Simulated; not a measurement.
# Pd8Se8As8, PBE: a self-consistent calculation at fixed positions

Program: an electronic-structure code (development build), plane waves with its own PAW datasets. The cell is a crystal's, with a point defect. It was generated, and needn't be a real material.

## Input

Lengths are in Å, energies in eV and positions fractional. Keys for the starting density, mixing and convergence are left out.

```yaml
crystal:
  lattice:
    - [6.000944, 0.000866, -6.003077]
    - [0.003097, 6.007063, 0.002231]
    - [5.997038, 0.005329, 5.999171]
  atoms:
    - { symbol: Pd, position: [0.024679, 0.973164, 0.98112] }
    - { symbol: Pd, position: [0.475285, 0.97408, 0.505957] }
    - { symbol: Pd, position: [0.00924, 0.000546, 0.50579] }
    - { symbol: Se, position: [0.516954, 0.023428, 0.000672] }
    - { symbol: Pd, position: [0.271377, 0.537155, 0.236811] }
    - { symbol: Pd, position: [0.745605, 0.51616, 0.735608] }
    - { symbol: Pd, position: [0.240617, 0.536635, 0.76349] }
    - { symbol: Pd, position: [0.769337, 0.479971, 0.24929] }
    - { symbol: As, position: [0.98006, 0.612344, 0.623698] }
    - { symbol: As, position: [0.498503, 0.621385, 0.104998] }
    - { symbol: As, position: [0.418752, 0.370519, 0.487935] }
    - { symbol: As, position: [0.883999, 0.36617, 0.995904] }
    - { symbol: As, position: [0.372478, 0.89848, 0.761411] }
    - { symbol: As, position: [0.835933, 0.907816, 0.238792] }
    - { symbol: As, position: [0.264289, 0.13824, 0.137438] }
    - { symbol: As, position: [0.724043, 0.122135, 0.619494] }
    - { symbol: Se, position: [0.979599, 0.366838, 0.398886] }
    - { symbol: Se, position: [0.492779, 0.358786, 0.90174] }
    - { symbol: Pd, position: [0.134437, 0.610396, 0.987903] }
    - { symbol: Se, position: [0.603925, 0.632452, 0.460336] }
    - { symbol: Se, position: [0.151327, 0.148777, 0.747907] }
    - { symbol: Se, position: [0.649301, 0.100009, 0.248121] }
    - { symbol: Se, position: [0.260218, 0.927049, 0.37068] }
    - { symbol: Se, position: [0.71366, 0.865037, 0.848615] }
kpoints:
  mp_grid: { grid: [2, 3, 2], shift: [0.0, 0.0, 0.5] }
magnetization:
  spin_polarized: false
scf:
  occupations: { method: fermi_dirac, width: 0.0806 }
  lower_state_search: "off"
hamiltonian:
  pseudopotentials: { kind: paw }
  xc: pbe
basis:
  ecutwfc: 420
```

## Result

- Free energy: -138377.8230 eV per cell, -5765.7426 eV per atom (its zero depends on the PAW datasets)
- Energy extrapolated to zero smearing: -138377.7263 eV per cell
- Valence electrons: 392
- k-points at the start of the run: 6
- Spin: not polarised

Electrons near each atom are the smooth valence density's integral over a sphere (radii in Å: Pd 1.40, Se 1.40, As 1.40). The spheres may overlap, only waves up to 11 Å⁻¹ are summed, and the values aren't ionic charges.

| Atom | Electrons |
|---|---|
| Pd 1 | 17.40 |
| Pd 2 | 17.95 |
| Pd 3 | 17.49 |
| Se 4 | 15.63 |
| Pd 5 | 17.52 |
| Pd 6 | 17.60 |
| Pd 7 | 17.76 |
| Pd 8 | 17.63 |
| As 9 | 14.23 |
| As 10 | 14.28 |
| As 11 | 14.19 |
| As 12 | 13.93 |
| As 13 | 14.29 |
| As 14 | 14.55 |
| As 15 | 14.12 |
| As 16 | 14.03 |
| Se 17 | 15.31 |
| Se 18 | 15.37 |
| Pd 19 | 17.75 |
| Se 20 | 15.40 |
| Se 21 | 15.19 |
| Se 22 | 15.74 |
| Se 23 | 15.49 |
| Se 24 | 15.33 |

Long-wave Fourier components of the smooth valence density, as the integral over the cell of the density times exp(-iG·r), in electrons:

| h k l | d, Å | Re | Im |
|---|---|---|---|
| 1 0 0 | 8.488 | -11.0 | -1.36 |
| 0 0 1 | 8.483 | 2.18 | 1.23 |
| 0 1 0 | 6.007 | 2.69 | 0.44 |
| 1 0 -1 | 6.001 | -5.68 | -16.0 |
| 1 0 1 | 5.999 | 7.04 | -3.51 |
| 0 1 1 | 4.905 | -14.2 | 0.94 |
| 1 1 0 | 4.904 | -3.79 | -6.16 |
| 1 -1 0 | 4.903 | -10.0 | -0.40 |
| 0 1 -1 | 4.899 | -2.84 | 2.73 |
| 1 -1 -1 | 4.247 | -8.02 | 6.36 |
| 1 1 1 | 4.247 | -0.13 | 9.67 |
| 2 0 0 | 4.244 | -5.56 | -4.12 |
| 1 1 -1 | 4.244 | 4.34 | 33.6 |
| 1 -1 1 | 4.243 | 5.15 | 4.83 |

This state isn't known to be the ground state.
